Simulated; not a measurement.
# NaScCl2, PBE: a self-consistent calculation at fixed positions

Program: an electronic-structure code (development build), plane waves with its own PAW datasets. The cell is a known structure type with other elements put in, then strained and with its atoms displaced. It was generated, and needn't be a real material.

## Input

Lengths are in Å, energies in eV and positions fractional. Keys for the starting density, mixing and convergence are left out.

```yaml
crystal:
  lattice:
    - [3.831399, 0.001014, -0.058889]
    - [-1.914821, 3.250121, 0.012279]
    - [-0.101462, -2.201035, 6.484059]
  atoms:
    - { symbol: Na, position: [0.472619, 0.030042, 0.479397] }
    - { symbol: Sc, position: [0.97017, 0.914581, 0.934544] }
    - { symbol: Cl, position: [0.277932, 0.541629, 0.795675] }
    - { symbol: Cl, position: [0.867049, 0.592984, 0.238945] }
kpoints:
  mp_grid: { grid: [6, 6, 3], shift: [0.0, 0.0, 0.5] }
magnetization:
  spin_polarized: false
scf:
  occupations: { method: fermi_dirac }
  lower_state_search: "off"
hamiltonian:
  pseudopotentials: { kind: paw }
  xc: pbe
basis:
  ecutwfc: 420
```

## Result

- Free energy: -5785.0933 eV per cell, -1446.2733 eV per atom (its zero depends on the PAW datasets)
- Energy extrapolated to zero smearing: -5785.0515 eV per cell
- Valence electrons: 34
- k-points at the start of the run: 56
- Spin: not polarised

Electrons near each atom are the smooth valence density's integral over a sphere (radii in Å: Na 1.40, Sc 1.40, Cl 1.28). The spheres may overlap, only waves up to 11 Å⁻¹ are summed, and the values aren't ionic charges.

| Atom | Electrons |
|---|---|
| Na 1 | 8.42 |
| Sc 2 | 9.93 |
| Cl 3 | 6.47 |
| Cl 4 | 6.29 |

Long-wave Fourier components of the smooth valence density, as its integral over the cell times exp(-iG·r), in electrons:

| h k l | d, Å | Re | Im |
|---|---|---|---|
| 0 0 1 | 6.470 | 2.72 | 2.54 |
| 1 -1 0 | 3.264 | -0.93 | -4.87 |
| 1 0 0 | 3.237 | 1.92 | -0.74 |
| 0 0 2 | 3.235 | 4.09 | 8.46 |
| 0 1 -1 | 3.211 | -2.26 | 3.70 |
| 1 0 -1 | 3.155 | 6.93 | 1.13 |
| 1 -1 1 | 3.104 | 5.21 | 4.67 |
| 0 1 0 | 3.072 | 5.65 | 5.13 |
| 1 -1 -1 | 2.756 | 16.4 | -2.21 |
| 0 1 -2 | 2.714 | 16.4 | -5.52 |
| 1 0 1 | 2.689 | 15.7 | 2.04 |
| 1 0 -2 | 2.555 | -4.82 | -1.97 |
| 1 -1 2 | 2.488 | -1.31 | -0.83 |
| 0 1 1 | 2.479 | -3.03 | 4.76 |

This state isn't known to be the ground state.
